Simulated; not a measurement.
# Se4Eu2, LDA: a self-consistent calculation at fixed positions

Program: an electronic-structure code (development build), plane waves with its own PAW datasets. The cell is a known structure type with other elements put in, at an estimated volume. It was generated, and needn't be a real material.

## Input

Lengths are in Å, energies in eV and positions fractional. Keys for the starting density, mixing and convergence are left out.

```yaml
crystal:
  lattice:
    - [4.243602, 0.0, 0.0]
    - [0.0, 4.243602, 0.0]
    - [0.0, 0.0, 8.670583]
  atoms:
    - { symbol: Se, position: [0.0, 0.0, 0.0] }
    - { symbol: Se, position: [0.5, 0.5, 0.0] }
    - { symbol: Se, position: [0.5, 0.0, 0.63] }
    - { symbol: Se, position: [0.0, 0.5, 0.37] }
    - { symbol: Eu, position: [0.5, 0.0, 0.27] }
    - { symbol: Eu, position: [0.0, 0.5, 0.73] }
kpoints:
  mp_grid: { grid: [4, 4, 2], shift: [0.0, 0.0, 0.5] }
magnetization:
  spin_polarized: false
scf:
  occupations: { method: fermi_dirac }
  lower_state_search: "off"
hamiltonian:
  pseudopotentials: { kind: paw }
  xc: lda
basis:
  ecutwfc: 420
```

## Result

- Free energy: -38660.8170 eV per cell, -6443.4695 eV per atom (its zero depends on the PAW datasets)
- Energy extrapolated to zero smearing: -38659.9536 eV per cell
- Valence electrons: 98
- k-points at the start of the run: 6
- Spin: not polarised

Electrons near each atom are the smooth valence density's integral over a sphere (radii in Å: Se 1.40, Eu 1.40). The spheres may overlap, only waves up to 11 Å⁻¹ are summed, and the values aren't ionic charges.

| Atom | Electrons |
|---|---|
| Se 1 | 14.83 |
| Se 2 | 14.83 |
| Se 3 | 14.98 |
| Se 4 | 14.98 |
| Eu 5 | 14.66 |
| Eu 6 | 14.66 |

Long-wave Fourier components of the smooth valence density, as the integral over the cell of the density times exp(-iG·r), in electrons:

| h k l | d, Å | Re | Im |
|---|---|---|---|
| 0 0 1 | 8.671 | 5.57 | 0.00 |
| 0 0 2 | 4.335 | 0.41 | 0.00 |
| 0 1 1 | 3.812 | 0.00 | -4.58 |
| 0 1 -1 | 3.812 | 0.00 | 4.58 |
| 1 0 1 | 3.812 | 0.00 | 4.58 |
| 1 0 -1 | 3.812 | 0.00 | -4.58 |
| 0 1 2 | 3.033 | 0.00 | -17.1 |
| 0 1 -2 | 3.033 | 0.00 | 17.1 |
| 1 0 2 | 3.033 | 0.00 | 17.1 |
| 1 0 -2 | 3.033 | 0.00 | -17.1 |
| 1 1 0 | 3.001 | -19.2 | 0.00 |
| 1 -1 0 | 3.001 | -19.2 | 0.00 |
| 0 0 3 | 2.890 | 44.1 | 0.00 |
| 1 1 1 | 2.836 | 37.5 | 0.00 |

This state isn't known to be the ground state. Spin polarisation was switched off, and a magnetic state may lie much lower.
